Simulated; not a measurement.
# In2Rb4Au7, r2SCAN: a self-consistent calculation at fixed positions

Program: an electronic-structure code (development build), plane waves with its own PAW datasets. The cell is a known structure type with other elements put in, then strained and with its atoms displaced. It was generated, and needn't be a real material.

## Input

Lengths are in Å, energies in eV and positions fractional. Keys for the starting density, mixing and convergence are left out.

```yaml
crystal:
  lattice:
    - [6.755576, -0.167647, -0.081584]
    - [-3.522975, 5.785117, 0.081851]
    - [-3.542504, 2.051852, 9.44358]
  atoms:
    - { symbol: In, position: [0.40895, 0.500343, 0.383452] }
    - { symbol: In, position: [0.568006, 0.466699, 0.645704] }
    - { symbol: Rb, position: [0.857189, 0.226048, 0.459482] }
    - { symbol: Rb, position: [0.140693, 0.786843, 0.555191] }
    - { symbol: Au, position: [0.038364, 0.990836, 0.998472] }
    - { symbol: Au, position: [0.779227, 0.167118, 0.780959] }
    - { symbol: Au, position: [0.733595, 0.779133, 0.786604] }
    - { symbol: Au, position: [0.212197, 0.189614, 0.790599] }
    - { symbol: Au, position: [0.237035, 0.84236, 0.221971] }
    - { symbol: Au, position: [0.769155, 0.802866, 0.208001] }
    - { symbol: Au, position: [0.183781, 0.175338, 0.214213] }
    - { symbol: Rb, position: [0.679841, 0.321094, 0.070296] }
    - { symbol: Rb, position: [0.303217, 0.719961, 0.915538] }
kpoints:
  mp_grid: { grid: [3, 3, 2], shift: [0.5, 0.0, 0.0] }
magnetization:
  spin_polarized: false
scf:
  occupations: { method: fermi_dirac }
  lower_state_search: "off"
hamiltonian:
  pseudopotentials: { kind: paw }
  xc: r2scan
basis:
  ecutwfc: 500
```

## Result

- Free energy: -116481.3528 eV per cell, -8960.1041 eV per atom (its zero depends on the PAW datasets)
- Energy extrapolated to zero smearing: -116481.3045 eV per cell
- Valence electrons: 195
- k-points at the start of the run: 10
- Spin: not polarised

Electrons near each atom are the smooth valence density's integral over a sphere (radii in Å: In 1.40, Rb 1.40, Au 1.40). The spheres may overlap, only waves up to 11 Å⁻¹ are summed, and the values aren't ionic charges.

| Atom | Electrons |
|---|---|
| In 1 | 11.57 |
| In 2 | 11.73 |
| Rb 3 | 7.47 |
| Rb 4 | 7.47 |
| Au 5 | 18.34 |
| Au 6 | 18.03 |
| Au 7 | 18.10 |
| Au 8 | 18.04 |
| Au 9 | 18.12 |
| Au 10 | 17.89 |
| Au 11 | 18.11 |
| Rb 12 | 7.48 |
| Rb 13 | 7.48 |

Long-wave Fourier components of the smooth valence density, as its integral over the cell times exp(-iG·r), in electrons:

| h k l | d, Å | Re | Im |
|---|---|---|---|
| 0 0 1 | 9.386 | 24.5 | 2.98 |
| 1 -1 -1 | 5.843 | 25.8 | -5.12 |
| 0 1 0 | 5.568 | 32.1 | 0.40 |
| 1 0 0 | 5.556 | 15.2 | -4.07 |
| 1 -1 0 | 5.416 | 53.1 | -2.22 |
| 0 1 1 | 5.305 | 51.5 | -1.50 |
| 1 0 -1 | 5.294 | 48.5 | 4.06 |
| 0 0 2 | 4.693 | -52.6 | 0.66 |
| 1 -1 -2 | 4.603 | 0.19 | -7.16 |
| 0 1 -1 | 4.399 | 12.4 | 7.01 |
| 1 0 1 | 4.393 | -9.47 | -6.74 |
| 0 1 2 | 4.032 | -9.65 | -1.83 |
| 1 -1 1 | 4.030 | 1.81 | -4.90 |
| 1 0 -2 | 4.027 | 2.59 | -3.18 |

This state isn't known to be the ground state.
